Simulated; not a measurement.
# Co2Si2S2, PBE0: a self-consistent calculation at fixed positions

Program: an electronic-structure code (development build), plane waves with its own PAW datasets. The cell is a known structure type with other elements put in, at an estimated volume. It was generated, and needn't be a real material.

## Input

Lengths are in Å, energies in eV and positions fractional. Keys for the starting density, mixing and convergence are left out.

```yaml
crystal:
  lattice:
    - [4.51715988, 0.0, 0.0]
    - [0.0, 5.42912014, 0.0]
    - [-0.01154213, 0.0, 3.30571584]
  atoms:
    - { symbol: Co, position: [0.24824, 0.0, 0.2448], spin: 3.0 }
    - { symbol: Co, position: [0.75176, 0.5, 0.7552], spin: 3.0 }
    - { symbol: Si, position: [0.04766, 0.37149, 0.25547], spin: 0.0 }
    - { symbol: Si, position: [0.95234, 0.87149, 0.74453], spin: 0.0 }
    - { symbol: S, position: [0.44104, 0.62236, 0.24239], spin: 0.0 }
    - { symbol: S, position: [0.55896, 0.12236, 0.75761], spin: 0.0 }
kpoints:
  mp_grid: { grid: [2, 1, 2], shift: [0, 0, 0] }
magnetization:
  spin_polarized: true
scf:
  occupations: { method: methfessel_paxton, width: 0.0455 }
hamiltonian:
  pseudopotentials: { kind: paw }
  xc: pbe0
basis:
  ecutwfc: 420
```

## Result

The hybrid ran on the mesh above. Its free energy and density were then corrected to a 4×4×5 mesh, by adding the change that a PBE run showed between the two meshes.

- Free energy: -13328.6201 eV per cell, -2221.4367 eV per atom (its zero depends on the PAW datasets)
- Valence electrons: 54
- Spin: collinear
- Total spin moment of the cell: about 0.0 μB

Electrons near each atom are the smooth valence density's integral over a sphere (radii in Å: Co 1.39, Si 1.40, S 1.32). The spheres may overlap, only waves up to 11 Å⁻¹ are summed, and the values aren't ionic charges. The spin moments are the program's own, from other spheres that don't overlap.

| Atom | Electrons | Spin moment, μB |
|---|---|---|
| Co 1 | 17.56 | -0.08 |
| Co 2 | 17.56 | 0.08 |
| Si 3 | 3.73 | -0.01 |
| Si 4 | 3.73 | 0.01 |
| S 5 | 5.59 | -0.04 |
| S 6 | 5.59 | 0.04 |

Long-wave Fourier components of the smooth valence density, as its integral over the cell times exp(-iG·r), in electrons:

| h k l | d, Å | Re | Im |
|---|---|---|---|
| 1 0 0 | 4.517 | -2.93 | 0.00 |
| 1 1 0 | 3.472 | 0.93 | -24.8 |
| 1 -1 0 | 3.472 | -0.93 | -24.8 |
| 0 0 1 | 3.306 | 1.07 | 0.00 |
| 0 1 1 | 2.824 | 1.92 | -20.1 |
| 0 1 -1 | 2.824 | -1.92 | 20.1 |
| 0 2 0 | 2.715 | 24.1 | -2.83 |
| 1 0 -1 | 2.672 | 25.5 | 0.00 |
| 1 0 1 | 2.663 | -25.9 | 0.00 |
| 1 1 -1 | 2.397 | 2.61 | 1.22 |
| 1 -1 -1 | 2.397 | -2.61 | 1.22 |
| 1 1 1 | 2.391 | -2.50 | -2.60 |
| 1 -1 1 | 2.391 | 2.50 | -2.60 |
| 1 2 0 | 2.327 | 0.17 | 3.22 |

This state isn't known to be the ground state. A hybrid can settle in a wrong state on a partly filled d or f shell, so these values are doubtful.
